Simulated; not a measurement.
# LuO6RuBa2, r2SCAN: a self-consistent calculation at fixed positions

Program: an electronic-structure code (development build), plane waves with its own PAW datasets. The cell is a slab in vacuum. It was generated, and needn't be a real material.

## Input

Lengths are in Å, energies in eV and positions fractional. Keys for the starting density, mixing and convergence are left out.

```yaml
crystal:
  lattice:
    - [5.869477, 0.0, 0.0]
    - [3.008209, -5.035493, 0.0]
    - [0.0, 0.0, 20.53711074]
  atoms:
    - { symbol: Lu, position: [0.263514, 0.307362, 0.5861151] }
    - { symbol: O, position: [0.777781, 0.322036, 0.41663915] }
    - { symbol: O, position: [0.442332, 0.472142, 0.52173977] }
    - { symbol: O, position: [0.449388, 0.966122, 0.52939289] }
    - { symbol: O, position: [0.77615, 0.784791, 0.41537197] }
    - { symbol: O, position: [0.293326, 0.793523, 0.41587588] }
    - { symbol: O, position: [0.930922, 0.471891, 0.52644342] }
    - { symbol: Ru, position: [0.604707, 0.627715, 0.47016028] }
    - { symbol: Ba, position: [0.308928, 0.300373, 0.4138849] }
    - { symbol: Ba, position: [0.926838, 0.988437, 0.5300138] }
kpoints:
  mp_grid: { grid: [4, 4, 1], shift: [0.0, 0.0, 0.0] }
magnetization:
  spin_polarized: false
scf:
  occupations: { method: fermi_dirac, width: 0.0432 }
  lower_state_search: "off"
hamiltonian:
  pseudopotentials: { kind: paw }
  xc: r2scan
efield:
  axis: 3
  dipole_correction: true
basis:
  ecutwfc: 500
```

## Result

- Free energy: -35977.9529 eV per cell, -3597.7953 eV per atom (its zero depends on the PAW datasets)
- Energy extrapolated to zero smearing: -35977.9137 eV per cell
- Valence electrons: 97
- k-points at the start of the run: 10
- Spin: not polarised

Electrons near each atom are the smooth valence density's integral over a sphere (radii in Å: Lu 1.40, O 0.95, Ru 1.40, Ba 1.40). The spheres may overlap, only waves up to 11 Å⁻¹ are summed, and the values aren't ionic charges.

| Atom | Electrons |
|---|---|
| Lu 1 | 23.13 |
| O 2 | 5.58 |
| O 3 | 5.73 |
| O 4 | 5.69 |
| O 5 | 5.52 |
| O 6 | 5.55 |
| O 7 | 5.71 |
| Ru 8 | 15.72 |
| Ba 9 | 7.33 |
| Ba 10 | 7.34 |

Long-wave Fourier components of the smooth valence density, as its integral over the cell times exp(-iG·r), in electrons:

| h k l | d, Å | Re | Im |
|---|---|---|---|
| 0 0 1 | 20.537 | -87.8 | 0.38 |
| 0 0 2 | 10.269 | 63.4 | -0.98 |
| 0 0 3 | 6.846 | -32.2 | 2.15 |
| 0 0 4 | 5.134 | 3.44 | -3.81 |
| 1 1 0 | 5.103 | -17.6 | -3.62 |
| 1 0 0 | 5.039 | -13.6 | -12.0 |
| 0 1 0 | 5.035 | -17.2 | -11.0 |
| 1 1 1 | 4.953 | 7.82 | -4.87 |
| 1 1 -1 | 4.953 | 21.6 | 14.2 |
| 1 0 1 | 4.894 | 24.6 | 11.1 |
| 1 0 -1 | 4.894 | 1.08 | 7.04 |
| 0 1 1 | 4.891 | 27.4 | 7.42 |
| 0 1 -1 | 4.891 | 4.01 | 9.18 |
| 1 1 2 | 4.570 | 5.09 | 8.96 |

This state isn't known to be the ground state.
